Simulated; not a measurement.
# WC, r2SCAN: a self-consistent calculation at fixed positions

Program: an electronic-structure code (development build), plane waves with its own PAW datasets. The cell matches entry 9013303 of the Crystallography Open Database, at 1.036 times its volume per atom.

## Input

Lengths are in Å, energies in eV and positions fractional. Keys for the starting density, mixing and convergence are left out.

```yaml
crystal:
  lattice:
    - [2.93646769, 0.0, 0.0]
    - [-1.46823385, 2.54305995, 0.0]
    - [0.0, 0.0, 2.86462441]
  atoms:
    - { symbol: W, position: [0.0, 0.0, 0.0] }
    - { symbol: C, position: [0.66667, 0.33333, 0.5] }
kpoints:
  mp_grid: { grid: [7, 7, 6], shift: [0.0, 0.0, 0.5] }
magnetization:
  spin_polarized: false
scf:
  occupations: { method: fermi_dirac }
  lower_state_search: "off"
hamiltonian:
  pseudopotentials: { kind: paw }
  xc: r2scan
basis:
  ecutwfc: 500
```

## Result

- Free energy: -10649.3124 eV per cell, -5324.6562 eV per atom (its zero depends on the PAW datasets)
- Energy extrapolated to zero smearing: -10649.3082 eV per cell
- Valence electrons: 18
- k-points at the start of the run: 24
- Spin: not polarised

Electrons near each atom are the smooth valence density's integral over a sphere (radii in Å: W 1.40, C 1.06). The spheres may overlap, only waves up to 11 Å⁻¹ are summed, and the values aren't ionic charges.

| Atom | Electrons |
|---|---|
| W 1 | 12.85 |
| C 2 | 4.05 |

Long-wave Fourier components of the smooth valence density, as its integral over the cell times exp(-iG·r), in electrons:

| h k l | d, Å | Re | Im |
|---|---|---|---|
| 0 0 1 | 2.865 | 4.67 | 0.00 |
| 0 1 0 | 2.543 | 4.92 | -1.64 |
| 1 0 0 | 2.543 | 4.92 | 1.64 |
| 1 -1 0 | 2.543 | 4.92 | -1.64 |
| 0 1 1 | 1.902 | 4.00 | 0.94 |
| 0 1 -1 | 1.902 | 4.00 | 0.94 |
| 1 0 1 | 1.902 | 4.00 | -0.94 |
| 1 0 -1 | 1.902 | 4.00 | -0.94 |
| 1 -1 1 | 1.902 | 4.00 | 0.94 |
| 1 -1 -1 | 1.902 | 4.00 | 0.94 |
| 1 1 0 | 1.468 | 2.13 | 0.00 |
| 1 -2 0 | 1.468 | 2.13 | 0.00 |
| 2 -1 0 | 1.468 | 2.13 | 0.00 |
| 0 0 2 | 1.432 | 1.93 | 0.00 |

This state isn't known to be the ground state.
